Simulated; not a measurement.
# Fe4Zr8, r2SCAN: a self-consistent calculation at fixed positions

Program: an electronic-structure code (development build), plane waves with its own PAW datasets. The cell is disordered. It was generated, and needn't be a real material.

## Input

Lengths are in Å, energies in eV and positions fractional. Keys for the starting density, mixing and convergence are left out.

```yaml
crystal:
  lattice:
    - [5.865989, 0.213757, -0.293133]
    - [0.665767, 6.535844, 0.401047]
    - [0.366336, 1.090522, 6.185358]
  atoms:
    - { symbol: Fe, position: [0.263144, 0.175371, 0.258436] }
    - { symbol: Fe, position: [0.700582, 0.18207, 0.150869] }
    - { symbol: Fe, position: [0.678632, 0.539233, 0.96679] }
    - { symbol: Fe, position: [0.429786, 0.463899, 0.264517] }
    - { symbol: Zr, position: [0.591948, 0.990432, 0.544049] }
    - { symbol: Zr, position: [0.059487, 0.901272, 0.131321] }
    - { symbol: Zr, position: [0.625302, 0.787912, 0.216677] }
    - { symbol: Zr, position: [0.392553, 0.114111, 0.887983] }
    - { symbol: Zr, position: [0.002224, 0.529269, 0.473595] }
    - { symbol: Zr, position: [0.111839, 0.52771, 0.971114] }
    - { symbol: Zr, position: [0.448427, 0.522619, 0.644148] }
    - { symbol: Zr, position: [0.074826, 0.946317, 0.583216] }
kpoints:
  mp_grid: { grid: [3, 3, 3], shift: [0.5, 0.5, 0.5] }
magnetization:
  spin_polarized: false
scf:
  occupations: { method: cold, width: 0.0268 }
  lower_state_search: "off"
hamiltonian:
  pseudopotentials: { kind: paw }
  xc: r2scan
basis:
  ecutwfc: 500
```

## Result

- Free energy: -51494.0883 eV per cell, -4291.1740 eV per atom (its zero depends on the PAW datasets)
- Energy extrapolated to zero smearing: -51494.0881 eV per cell
- Valence electrons: 160
- k-points at the start of the run: 14
- Spin: not polarised

Electrons near each atom are the smooth valence density's integral over a sphere (radii in Å: Fe 1.40, Zr 1.40). The spheres may overlap, only waves up to 11 Å⁻¹ are summed, and the values aren't ionic charges.

| Atom | Electrons |
|---|---|
| Fe 1 | 16.13 |
| Fe 2 | 15.88 |
| Fe 3 | 15.93 |
| Fe 4 | 16.14 |
| Zr 5 | 10.30 |
| Zr 6 | 10.35 |
| Zr 7 | 10.49 |
| Zr 8 | 10.41 |
| Zr 9 | 10.05 |
| Zr 10 | 10.24 |
| Zr 11 | 10.33 |
| Zr 12 | 10.14 |

Long-wave Fourier components of the smooth valence density, as its integral over the cell times exp(-iG·r), in electrons:

| h k l | d, Å | Re | Im |
|---|---|---|---|
| 0 1 0 | 6.335 | -8.00 | -8.33 |
| 0 0 1 | 6.110 | 12.9 | -33.2 |
| 1 0 0 | 5.823 | -22.1 | -5.14 |
| 0 1 1 | 5.038 | -22.1 | -10.3 |
| 1 1 0 | 4.606 | -1.09 | 10.1 |
| 1 0 -1 | 4.252 | -3.90 | 4.66 |
| 1 0 1 | 4.180 | -5.42 | 18.0 |
| 1 -1 0 | 4.026 | 18.1 | -15.2 |
| 1 1 1 | 3.997 | 11.1 | -7.73 |
| 0 1 -1 | 3.953 | 4.84 | -2.33 |
| 1 -1 -1 | 3.646 | -4.00 | -1.00 |
| 1 1 -1 | 3.425 | -4.18 | -5.00 |
| 0 2 0 | 3.167 | 32.5 | -17.9 |
| 1 -1 1 | 3.135 | 2.47 | -24.0 |

This state isn't known to be the ground state.
